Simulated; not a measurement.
# Pb2V6, a composed functional: a self-consistent calculation at fixed positions

Program: an electronic-structure code (development build), plane waves with its own PAW datasets. The cell matches entry 1523836 of the Crystallography Open Database, at 0.981 times its volume per atom.

## Input

Lengths are in Å, energies in eV and positions fractional. Keys for the starting density, mixing and convergence are left out.

```yaml
crystal:
  lattice:
    - [4.904923, 0.0, 0.0]
    - [0.0, 4.904923, 0.0]
    - [0.0, 0.0, 4.904923]
  atoms:
    - { symbol: Pb, position: [0.0, 0.0, 0.0] }
    - { symbol: Pb, position: [0.5, 0.5, 0.5] }
    - { symbol: V, position: [0.25, 0.0, 0.5] }
    - { symbol: V, position: [0.5, 0.75, 0.0] }
    - { symbol: V, position: [0.75, 0.0, 0.5] }
    - { symbol: V, position: [0.5, 0.25, 0.0] }
    - { symbol: V, position: [0.0, 0.5, 0.75] }
    - { symbol: V, position: [0.0, 0.5, 0.25] }
kpoints:
  mp_grid: { grid: [4, 4, 4], shift: [0.0, 0.0, 0.0] }
magnetization:
  spin_polarized: false
scf:
  occupations: { method: fermi_dirac }
  lower_state_search: "off"
hamiltonian:
  pseudopotentials: { kind: paw }
  xc: { exchange: r2scan, correlation: pbe }
basis:
  ecutwfc: 500
```

## Result

- Free energy: -41337.0597 eV per cell, -5167.1325 eV per atom (its zero depends on the PAW datasets)
- Energy extrapolated to zero smearing: -41336.9427 eV per cell
- Valence electrons: 106
- k-points at the start of the run: 10
- Spin: not polarised

Electrons near each atom are the smooth valence density's integral over a sphere (radii in Å: Pb 1.40, V 1.40). The spheres may overlap, only waves up to 11 Å⁻¹ are summed, and the values aren't ionic charges.

| Atom | Electrons |
|---|---|
| Pb 1 | 12.63 |
| Pb 2 | 12.63 |
| V 3 | 12.43 |
| V 4 | 12.43 |
| V 5 | 12.43 |
| V 6 | 12.43 |
| V 7 | 12.43 |
| V 8 | 12.43 |

Long-wave Fourier components of the smooth valence density, as its integral over the cell times exp(-iG·r), in electrons:

| h k l | d, Å | Re | Im |
|---|---|---|---|
| 0 1 1 | 3.468 | -1.25 | 0.00 |
| 0 1 -1 | 3.468 | -1.25 | 0.00 |
| 1 0 1 | 3.468 | -1.25 | 0.00 |
| 1 0 -1 | 3.468 | -1.25 | 0.00 |
| 1 1 0 | 3.468 | -1.25 | 0.00 |
| 1 -1 0 | 3.468 | -1.25 | 0.00 |
| 0 0 2 | 2.453 | 25.9 | 0.00 |
| 0 2 0 | 2.453 | 25.9 | 0.00 |
| 2 0 0 | 2.453 | 25.9 | 0.00 |
| 0 1 2 | 2.193 | 24.9 | 0.00 |
| 0 1 -2 | 2.193 | 24.9 | 0.00 |
| 0 2 1 | 2.193 | -24.9 | 0.00 |
| 0 2 -1 | 2.193 | -24.9 | 0.00 |
| 1 0 2 | 2.193 | -24.9 | 0.00 |

This state isn't known to be the ground state.
